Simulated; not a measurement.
# Ti2O6Eu2, PBE: a self-consistent calculation at fixed positions

Program: an electronic-structure code (development build), plane waves with its own PAW datasets. The cell is strained, with displaced atoms. It was generated, and needn't be a real material.

## Input

Lengths are in Å, energies in eV and positions fractional. Keys for the starting density, mixing and convergence are left out.

```yaml
crystal:
  lattice:
    - [7.45275, -0.011458, -0.056366]
    - [-0.005729, 3.812423, -0.067337]
    - [-0.028183, -0.067337, 3.952699]
  atoms:
    - { symbol: Ti, position: [0.249723, 0.504637, 0.494244] }
    - { symbol: Ti, position: [0.751753, 0.5001, 0.496923] }
    - { symbol: O, position: [0.244447, 0.509081, 0.994697] }
    - { symbol: O, position: [0.75498, 0.480666, 0.005962] }
    - { symbol: O, position: [0.997934, 0.488054, 0.509867] }
    - { symbol: O, position: [0.50345, 0.495371, 0.501579] }
    - { symbol: O, position: [0.25404, 0.993607, 0.496776] }
    - { symbol: O, position: [0.754587, 0.999943, 0.497978] }
    - { symbol: Eu, position: [0.998369, 0.989552, 0.010162] }
    - { symbol: Eu, position: [0.496468, 0.996935, 0.993736] }
kpoints:
  mp_grid: { grid: [3, 5, 5], shift: [0.5, 0.0, 0.5] }
magnetization:
  spin_polarized: false
scf:
  occupations: { method: fermi_dirac }
  lower_state_search: "off"
hamiltonian:
  pseudopotentials: { kind: paw }
  xc: pbe
basis:
  ecutwfc: 420
```

## Result

- Free energy: -25939.6395 eV per cell, -2593.9640 eV per atom (its zero depends on the PAW datasets)
- Energy extrapolated to zero smearing: -25938.9264 eV per cell
- Valence electrons: 94
- k-points at the start of the run: 38
- Spin: not polarised

Electrons near each atom are the smooth valence density's integral over a sphere (radii in Å: Ti 1.40, O 0.95, Eu 1.40). The spheres may overlap, only waves up to 11 Å⁻¹ are summed, and the values aren't ionic charges.

| Atom | Electrons |
|---|---|
| Ti 1 | 12.53 |
| Ti 2 | 12.69 |
| O 3 | 5.75 |
| O 4 | 5.75 |
| O 5 | 5.82 |
| O 6 | 5.81 |
| O 7 | 5.79 |
| O 8 | 5.79 |
| Eu 9 | 14.74 |
| Eu 10 | 14.73 |

Long-wave Fourier components of the smooth valence density, as the integral over the cell of the density times exp(-iG·r), in electrons:

| h k l | d, Å | Re | Im |
|---|---|---|---|
| 1 0 0 | 7.452 | 0.55 | 0.02 |
| 0 0 1 | 3.951 | -3.98 | -0.60 |
| 0 1 0 | 3.811 | -3.98 | 0.59 |
| 2 0 0 | 3.726 | -4.02 | 1.33 |
| 1 0 -1 | 3.512 | 0.02 | 0.58 |
| 1 0 1 | 3.469 | 0.40 | -1.18 |
| 1 -1 0 | 3.398 | -1.72 | -0.53 |
| 1 1 0 | 3.388 | 0.88 | 0.00 |
| 0 1 -1 | 2.792 | 23.1 | 0.83 |
| 2 0 -1 | 2.731 | 22.6 | -0.59 |
| 0 1 1 | 2.696 | 22.4 | 0.27 |
| 2 0 1 | 2.691 | 22.3 | 0.65 |
| 2 -1 0 | 2.669 | 22.0 | 0.80 |
| 2 1 0 | 2.660 | 22.0 | 1.19 |

This state isn't known to be the ground state. Spin polarisation was switched off, and a magnetic state may lie much lower.
